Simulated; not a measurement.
# CdRb2Se2O6, r2SCAN: a self-consistent calculation at fixed positions

Program: an electronic-structure code (development build), plane waves with its own PAW datasets. The cell is strained, with displaced atoms. It was generated, and needn't be a real material.

## Input

Lengths are in Å, energies in eV and positions fractional. Keys for the starting density, mixing and convergence are left out.

```yaml
crystal:
  lattice:
    - [5.844006, -0.142443, -0.070219]
    - [-3.045363, 5.074833, -0.096566]
    - [-3.043182, 1.565739, 6.517813]
  atoms:
    - { symbol: Cd, position: [0.002511, 0.987518, 0.987508] }
    - { symbol: Rb, position: [0.786637, 0.199697, 0.410169] }
    - { symbol: Rb, position: [0.212297, 0.790599, 0.590109] }
    - { symbol: Se, position: [0.65202, 0.387952, 0.874727] }
    - { symbol: Se, position: [0.360712, 0.638126, 0.104617] }
    - { symbol: O, position: [0.743155, 0.262373, 0.776427] }
    - { symbol: O, position: [0.743233, 0.722976, 0.767511] }
    - { symbol: O, position: [0.305823, 0.247981, 0.788948] }
    - { symbol: O, position: [0.244255, 0.766694, 0.207313] }
    - { symbol: O, position: [0.721822, 0.755551, 0.220421] }
    - { symbol: O, position: [0.273286, 0.286146, 0.237021] }
kpoints:
  mp_grid: { grid: [4, 4, 3], shift: [0.5, 0.5, 0.0] }
magnetization:
  spin_polarized: false
scf:
  occupations: { method: fermi_dirac }
  lower_state_search: "off"
hamiltonian:
  pseudopotentials: { kind: paw }
  xc: r2scan
basis:
  ecutwfc: 500
```

## Result

- Free energy: -29190.8263 eV per cell, -2653.7115 eV per atom (its zero depends on the PAW datasets)
- Energy extrapolated to zero smearing: -29190.8263 eV per cell
- Valence electrons: 106
- k-points at the start of the run: 24
- Spin: not polarised

Electrons near each atom are the smooth valence density's integral over a sphere (radii in Å: Cd 1.40, Rb 1.40, Se 1.40, O 0.95). The spheres may overlap, only waves up to 11 Å⁻¹ are summed, and the values aren't ionic charges.

| Atom | Electrons |
|---|---|
| Cd 1 | 18.68 |
| Rb 2 | 7.47 |
| Rb 3 | 7.47 |
| Se 4 | 17.57 |
| Se 5 | 16.26 |
| O 6 | 5.90 |
| O 7 | 5.81 |
| O 8 | 5.85 |
| O 9 | 5.73 |
| O 10 | 5.71 |
| O 11 | 5.63 |

Long-wave Fourier components of the smooth valence density, as its integral over the cell times exp(-iG·r), in electrons:

| h k l | d, Å | Re | Im |
|---|---|---|---|
| 0 0 1 | 6.518 | 33.0 | 2.79 |
| 1 -1 -1 | 4.977 | -0.54 | -2.75 |
| 0 1 0 | 4.902 | -0.10 | 2.93 |
| 1 0 0 | 4.729 | -0.31 | 0.71 |
| 1 -1 0 | 4.567 | 12.7 | -3.85 |
| 1 0 -1 | 4.493 | 19.5 | -1.63 |
| 0 1 1 | 4.353 | 15.5 | 1.90 |
| 0 1 -1 | 3.591 | -15.0 | 4.51 |
| 1 -1 -2 | 3.538 | -18.6 | -1.33 |
| 1 0 1 | 3.391 | -15.0 | -0.83 |
| 0 0 2 | 3.259 | -5.49 | 2.47 |
| 1 0 -2 | 3.140 | 42.3 | -5.13 |
| 1 -1 1 | 3.122 | 38.5 | -0.15 |
| 0 1 2 | 3.002 | 41.3 | 3.76 |

This state isn't known to be the ground state.
